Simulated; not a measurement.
# Au8In4Rb2, PBE: a self-consistent calculation at fixed positions

Program: an electronic-structure code (development build), plane waves with its own PAW datasets. The cell matches entry 4110909 of the Crystallography Open Database, at 0.979 times its volume per atom.

## Input

Lengths are in Å, energies in eV and positions fractional. Keys for the starting density, mixing and convergence are left out.

```yaml
crystal:
  lattice:
    - [-4.386332, 4.386332, 4.107659]
    - [4.386332, -4.386332, 4.107659]
    - [4.386332, 4.386332, -4.107659]
  atoms:
    - { symbol: Au, position: [0.98644, 0.48644, 0.80394] }
    - { symbol: Au, position: [0.48644, 0.6825, 0.5] }
    - { symbol: Au, position: [0.6825, 0.1825, 0.19606] }
    - { symbol: Au, position: [0.1825, 0.98644, 0.5] }
    - { symbol: Au, position: [0.51356, 0.3175, 0.5] }
    - { symbol: Au, position: [0.01356, 0.51356, 0.19606] }
    - { symbol: Au, position: [0.8175, 0.01356, 0.5] }
    - { symbol: Au, position: [0.3175, 0.8175, 0.80394] }
    - { symbol: In, position: [0.641, 0.141, 0.782] }
    - { symbol: In, position: [0.141, 0.359, 0.5] }
    - { symbol: In, position: [0.359, 0.859, 0.218] }
    - { symbol: In, position: [0.859, 0.641, 0.5] }
    - { symbol: Rb, position: [0.25, 0.25, 0.0] }
    - { symbol: Rb, position: [0.75, 0.75, 0.0] }
kpoints:
  mp_grid: { grid: [3, 3, 3], shift: [0.5, 0.5, 0.5] }
magnetization:
  spin_polarized: false
scf:
  occupations: { method: fermi_dirac }
  lower_state_search: "off"
hamiltonian:
  pseudopotentials: { kind: paw }
  xc: pbe
basis:
  ecutwfc: 420
```

## Result

- Free energy: -134123.7321 eV per cell, -9580.2666 eV per atom (its zero depends on the PAW datasets)
- Energy extrapolated to zero smearing: -134123.6176 eV per cell
- Valence electrons: 222
- k-points at the start of the run: 6
- Spin: not polarised

Electrons near each atom are the smooth valence density's integral over a sphere (radii in Å: Au 1.40, In 1.40, Rb 1.40). The spheres may overlap, only waves up to 11 Å⁻¹ are summed, and the values aren't ionic charges.

| Atom | Electrons |
|---|---|
| Au 1 | 17.91 |
| Au 2 | 17.91 |
| Au 3 | 17.91 |
| Au 4 | 17.91 |
| Au 5 | 17.91 |
| Au 6 | 17.91 |
| Au 7 | 17.91 |
| Au 8 | 17.91 |
| In 9 | 11.52 |
| In 10 | 11.52 |
| In 11 | 11.52 |
| In 12 | 11.52 |
| Rb 13 | 7.51 |
| Rb 14 | 7.51 |

Long-wave Fourier components of the smooth valence density, as its integral over the cell times exp(-iG·r), in electrons:

| h k l | d, Å | Re | Im |
|---|---|---|---|
| 0 0 1 | 6.203 | -48.5 | 0.00 |
| 1 -1 0 | 6.203 | -48.5 | 0.00 |
| 1 -1 1 | 4.386 | -35.9 | 0.00 |
| 1 -1 -1 | 4.386 | -35.9 | 0.00 |
| 1 1 -1 | 4.108 | -30.6 | 0.00 |
| 0 1 1 | 3.540 | -15.5 | 0.00 |
| 0 1 -2 | 3.540 | 15.5 | 0.00 |
| 1 0 1 | 3.540 | 15.5 | 0.00 |
| 1 0 -2 | 3.540 | -15.5 | 0.00 |
| 1 -2 0 | 3.540 | 15.5 | 0.00 |
| 1 -2 1 | 3.540 | -15.5 | 0.00 |
| 2 -1 0 | 3.540 | -15.5 | 0.00 |
| 2 -1 -1 | 3.540 | 15.5 | 0.00 |
| 0 2 -1 | 3.425 | -6.30 | 0.00 |

This state isn't known to be the ground state.
